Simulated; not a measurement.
# Ti2Cl2O2, r2SCAN: a self-consistent calculation at fixed positions

Program: an electronic-structure code (development build), plane waves with its own PAW datasets. The cell matches entry 1538554 of the Crystallography Open Database, at 1.002 times its volume per atom.

## Input

Lengths are in Å, energies in eV and positions fractional. Keys for the starting density, mixing and convergence are left out.

```yaml
crystal:
  lattice:
    - [3.79292042, 0.0, 0.0]
    - [0.0, 3.38260449, 0.0]
    - [0.0, 0.0, 8.03618758]
  atoms:
    - { symbol: Ti, position: [0.0, 0.5, 0.122] }
    - { symbol: Ti, position: [0.5, 0.0, 0.878] }
    - { symbol: Cl, position: [0.0, 0.0, 0.32] }
    - { symbol: Cl, position: [0.5, 0.5, 0.68] }
    - { symbol: O, position: [0.0, 0.0, 0.935] }
    - { symbol: O, position: [0.5, 0.5, 0.065] }
kpoints:
  mp_grid: { grid: [5, 5, 3], shift: [0.5, 0.5, 0.5] }
magnetization:
  spin_polarized: false
scf:
  occupations: { method: fermi_dirac, width: 0.0811 }
  lower_state_search: "off"
hamiltonian:
  pseudopotentials: { kind: paw }
  xc: r2scan
total_charge: -2
basis:
  ecutwfc: 500
```

## Result

- Free energy: -8304.2453 eV per cell, -1384.0409 eV per atom (its zero depends on the PAW datasets)
- Energy extrapolated to zero smearing: -8304.1945 eV per cell
- Valence electrons: 52
- k-points at the start of the run: 18
- Spin: not polarised

Electrons near each atom are the smooth valence density's integral over a sphere (radii in Å: Ti 1.40, Cl 1.28, O 0.95). The spheres may overlap, only waves up to 11 Å⁻¹ are summed, and the values aren't ionic charges.

| Atom | Electrons |
|---|---|
| Ti 1 | 11.75 |
| Ti 2 | 11.75 |
| Cl 3 | 6.51 |
| Cl 4 | 6.51 |
| O 5 | 5.86 |
| O 6 | 5.86 |

Long-wave Fourier components of the smooth valence density, as its integral over the cell times exp(-iG·r), in electrons:

| h k l | d, Å | Re | Im |
|---|---|---|---|
| 0 0 1 | 8.036 | 21.2 | 0.00 |
| 0 0 2 | 4.018 | 1.57 | 0.00 |
| 1 0 1 | 3.430 | 0.00 | -15.0 |
| 1 0 -1 | 3.430 | 0.00 | 15.0 |
| 0 1 1 | 3.118 | 0.00 | 7.54 |
| 0 1 -1 | 3.118 | 0.00 | -7.54 |
| 1 0 2 | 2.758 | 0.00 | -2.73 |
| 1 0 -2 | 2.758 | 0.00 | 2.73 |
| 0 0 3 | 2.679 | -0.37 | 0.00 |
| 0 1 2 | 2.588 | 0.00 | 23.2 |
| 0 1 -2 | 2.588 | 0.00 | -23.2 |
| 1 1 0 | 2.525 | 0.52 | 0.00 |
| 1 -1 0 | 2.525 | 0.52 | 0.00 |
| 1 1 1 | 2.409 | -3.80 | 0.00 |

This state isn't known to be the ground state.
